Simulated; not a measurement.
# Er2S4Li2, PBE +U: a self-consistent calculation at fixed positions

Program: an electronic-structure code (development build), plane waves with its own PAW datasets. The cell is a known structure type with other elements put in, at an estimated volume. It was generated, and needn't be a real material.

## Input

Lengths are in Å, energies in eV and positions fractional. Keys for the starting density, mixing and convergence are left out.

```yaml
crystal:
  lattice:
    - [3.85075552, -2.22323385, 6.37417367]
    - [-1.92537776, 3.33485583, 0.0]
    - [3.85075552, 2.22323385, -6.37417367]
  atoms:
    - { symbol: Er, position: [0.0, 0.0, 0.0], spin: 3.0 }
    - { symbol: Er, position: [0.5, 0.0, 0.5], spin: 3.0 }
    - { symbol: S, position: [0.018, 0.518, 0.241] }
    - { symbol: S, position: [0.518, 0.518, 0.741] }
    - { symbol: S, position: [0.482, 0.482, 0.259] }
    - { symbol: S, position: [0.982, 0.482, 0.759] }
    - { symbol: Li, position: [0.0, 0.0, 0.5] }
    - { symbol: Li, position: [0.5, 0.0, 0.0] }
kpoints:
  mp_grid: { grid: [4, 6, 3], shift: [0.5, 0.5, 0.5] }
magnetization:
  spin_polarized: true
scf:
  occupations: { method: fermi_dirac, width: 0.0223 }
hamiltonian:
  pseudopotentials: { kind: paw }
  xc: pbe
  hubbard:
    projectors: all-electron-ortho-atomic
    sites: [{ species: Er, l: f, u_eff: 6.59 }]
basis:
  ecutwfc: 420
```

## Result

- Free energy: -28204.9289 eV per cell, -3525.6161 eV per atom (its zero depends on the PAW datasets)
- Energy extrapolated to zero smearing: -28204.9289 eV per cell
- Valence electrons: 74
- k-points at the start of the run: 36 (the crystal's symmetry wasn't imposed)
- Spin: collinear
- Total spin moment of the cell: about 6.0 μB

Electrons near each atom are the smooth valence density's integral over a sphere (radii in Å: Er 1.40, S 1.32, Li 1.40). The spheres may overlap, only waves up to 11 Å⁻¹ are summed, and the values aren't ionic charges. The spin moments are the program's own, from other spheres that don't overlap.

| Atom | Electrons | Spin moment, μB |
|---|---|---|
| Er 1 | 19.95 | 2.98 |
| Er 2 | 19.95 | 2.98 |
| S 3 | 5.47 | -0.01 |
| S 4 | 5.47 | -0.01 |
| S 5 | 5.47 | -0.01 |
| S 6 | 5.47 | -0.01 |
| Li 7 | 2.40 | 0.00 |
| Li 8 | 2.40 | 0.00 |

Long-wave Fourier components of the smooth valence density, as its integral over the cell times exp(-iG·r), in electrons:

| h k l | d, Å | Re | Im |
|---|---|---|---|
| 1 0 -1 | 6.374 | 37.4 | 0.00 |
| 1 -1 -1 | 3.285 | 25.8 | 0.00 |
| 1 0 1 | 3.285 | 25.8 | 0.00 |
| 1 -1 1 | 3.285 | 25.8 | 0.00 |
| 2 0 -2 | 3.187 | 22.4 | 0.00 |
| 0 1 0 | 3.149 | 21.6 | 0.00 |
| 0 0 2 | 3.149 | 21.6 | 0.00 |
| 2 -1 0 | 3.149 | 21.6 | 0.00 |
| 2 -1 -2 | 2.735 | 39.1 | 0.00 |
| 2 0 0 | 2.735 | 39.1 | 0.00 |
| 0 1 -2 | 2.735 | 39.1 | 0.00 |
| 1 1 -1 | 2.514 | 19.7 | 0.00 |
| 3 -1 -1 | 2.514 | 19.7 | 0.00 |
| 1 0 -3 | 2.514 | 19.8 | 0.00 |

This state isn't known to be the ground state. An open f shell has many self-consistent states, and a run often ends in a higher one.
